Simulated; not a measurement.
# Si2Pd2Yb2, r2SCAN: a self-consistent calculation at fixed positions

Program: an electronic-structure code (development build), plane waves with its own PAW datasets. The cell is a known structure type with other elements put in, then strained and with its atoms displaced. It was generated, and needn't be a real material.

## Input

Lengths are in Å, energies in eV and positions fractional. Keys for the starting density, mixing and convergence are left out.

```yaml
crystal:
  lattice:
    - [-2.371175, 3.442721, 3.769698]
    - [4.541686, -0.061761, -0.059241]
    - [2.272529, 3.34704, -3.738238]
  atoms:
    - { symbol: Si, position: [0.661902, 0.339038, 0.973651] }
    - { symbol: Si, position: [0.042864, 0.360099, 0.330013] }
    - { symbol: Pd, position: [0.230567, 0.007814, 0.222926], spin: 1.0 }
    - { symbol: Pd, position: [0.795576, 0.021239, 0.750385], spin: -1.0 }
    - { symbol: Yb, position: [0.599472, 0.644929, 0.344187], spin: 1.0 }
    - { symbol: Yb, position: [0.216983, 0.725077, 0.776305], spin: -1.0 }
kpoints:
  mp_grid: { grid: [4, 5, 4], shift: [0.0, 0.0, 0.5] }
magnetization:
  spin_polarized: true
scf:
  occupations: { method: gaussian, width: 0.069 }
hamiltonian:
  pseudopotentials: { kind: paw }
  xc: r2scan
basis:
  ecutwfc: 500
```

## Result

- Free energy: -42866.4164 eV per cell, -7144.4027 eV per atom (its zero depends on the PAW datasets)
- Energy extrapolated to zero smearing: -42866.4046 eV per cell
- Valence electrons: 92
- k-points at the start of the run: 40
- Spin: collinear
- Total spin moment of the cell: about 0.0 μB

Electrons near each atom are the smooth valence density's integral over a sphere (radii in Å: Si 1.40, Pd 1.40, Yb 1.40). The spheres may overlap, only waves up to 11 Å⁻¹ are summed, and the values aren't ionic charges. The spin moments are the program's own, from other spheres that don't overlap.

| Atom | Electrons | Spin moment, μB |
|---|---|---|
| Si 1 | 3.36 | 0.00 |
| Si 2 | 3.49 | 0.00 |
| Pd 3 | 17.47 | -0.01 |
| Pd 4 | 17.39 | -0.01 |
| Yb 5 | 22.08 | 0.35 |
| Yb 6 | 22.04 | -0.37 |

Long-wave Fourier components of the smooth valence density, as its integral over the cell times exp(-iG·r), in electrons:

| h k l | d, Å | Re | Im |
|---|---|---|---|
| 1 0 0 | 5.038 | -5.06 | -7.01 |
| 0 0 1 | 4.995 | -4.12 | 1.54 |
| 1 -1 -1 | 3.922 | 6.83 | 25.1 |
| 0 1 0 | 3.831 | 10.8 | 27.5 |
| 1 -1 0 | 3.823 | 2.05 | 4.39 |
| 0 1 1 | 3.725 | 2.03 | 1.42 |
| 1 0 -1 | 3.723 | 7.72 | -26.1 |
| 1 0 1 | 3.394 | 7.39 | 6.88 |
| 2 -1 -1 | 2.704 | 23.8 | -9.99 |
| 1 -1 -2 | 2.656 | 12.9 | -10.1 |
| 0 1 -1 | 2.632 | 10.7 | -10.3 |
| 1 1 0 | 2.611 | 19.6 | -10.8 |
| 2 -1 0 | 2.604 | -36.5 | 21.6 |
| 1 -1 1 | 2.565 | -25.2 | -31.2 |

This state isn't known to be the ground state.
